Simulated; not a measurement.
# H3S4Li4, a composed functional: a self-consistent calculation at fixed positions

Program: an electronic-structure code (development build), plane waves with its own PAW datasets. The cell is a crystal's, with a point defect. It was generated, and needn't be a real material.

## Input

Lengths are in Å, energies in eV and positions fractional. Keys for the starting density, mixing and convergence are left out.

```yaml
crystal:
  lattice:
    - [5.925314, 0.019531, 0.04268]
    - [0.012508, 3.972417, -0.033563]
    - [0.054372, -0.066767, 7.594217]
  atoms:
    - { symbol: H, position: [0.00321, 0.980705, 0.452021] }
    - { symbol: H, position: [0.473545, 0.088264, 0.004181] }
    - { symbol: H, position: [0.506832, 0.874265, 0.477292] }
    - { symbol: S, position: [0.476565, 0.452732, 0.998326] }
    - { symbol: S, position: [0.49816, 0.509974, 0.491058] }
    - { symbol: S, position: [0.001379, 0.010478, 0.25841] }
    - { symbol: S, position: [0.009899, 0.979333, 0.754099] }
    - { symbol: Li, position: [0.251004, 0.504003, 0.744776] }
    - { symbol: Li, position: [0.740042, 0.54738, 0.248108] }
    - { symbol: Li, position: [0.775867, 0.494063, 0.777846] }
    - { symbol: Li, position: [0.25252, 0.469533, 0.252733] }
kpoints:
  mp_grid: { grid: [3, 5, 3], shift: [0.0, 0.0, 0.0] }
magnetization:
  spin_polarized: false
scf:
  occupations: { method: fermi_dirac, width: 0.0151 }
  lower_state_search: "off"
hamiltonian:
  pseudopotentials: { kind: paw }
  xc:
    exchange: { pbe: { weight: 1.0, kappa: 0.573, mu: 0.1132 } }
    correlation: pbe
basis:
  ecutwfc: 420
```

## Result

- Free energy: -4378.3947 eV per cell, -398.0359 eV per atom (its zero depends on the PAW datasets)
- Energy extrapolated to zero smearing: -4378.3925 eV per cell
- Valence electrons: 39
- k-points at the start of the run: 23
- Spin: not polarised

Electrons near each atom are the smooth valence density's integral over a sphere (radii in Å: H 0.66, S 1.32, Li 1.40). The spheres may overlap, only waves up to 11 Å⁻¹ are summed, and the values aren't ionic charges.

| Atom | Electrons |
|---|---|
| H 1 | 0.62 |
| H 2 | 0.64 |
| H 3 | 0.64 |
| S 4 | 5.42 |
| S 5 | 5.40 |
| S 6 | 5.35 |
| S 7 | 5.12 |
| Li 8 | 2.96 |
| Li 9 | 2.87 |
| Li 10 | 2.80 |
| Li 11 | 3.01 |

Long-wave Fourier components of the smooth valence density, as its integral over the cell times exp(-iG·r), in electrons:

| h k l | d, Å | Re | Im |
|---|---|---|---|
| 0 0 1 | 7.593 | -0.64 | -0.68 |
| 1 0 0 | 5.925 | -0.50 | -1.31 |
| 1 0 1 | 4.704 | -0.46 | 0.43 |
| 1 0 -1 | 4.639 | -1.04 | -0.84 |
| 0 1 0 | 3.972 | -6.64 | -0.25 |
| 0 0 2 | 3.796 | -6.50 | 2.25 |
| 0 1 -1 | 3.545 | -0.41 | -1.94 |
| 0 1 1 | 3.495 | -1.07 | -2.33 |
| 1 1 0 | 3.309 | 10.6 | 1.13 |
| 1 -1 0 | 3.289 | 12.5 | -0.52 |
| 1 0 2 | 3.218 | -13.2 | 0.25 |
| 1 0 -2 | 3.176 | -11.6 | -0.59 |
| 1 -1 1 | 3.043 | -0.06 | -3.69 |
| 1 1 -1 | 3.041 | -0.61 | 1.28 |

This state isn't known to be the ground state.
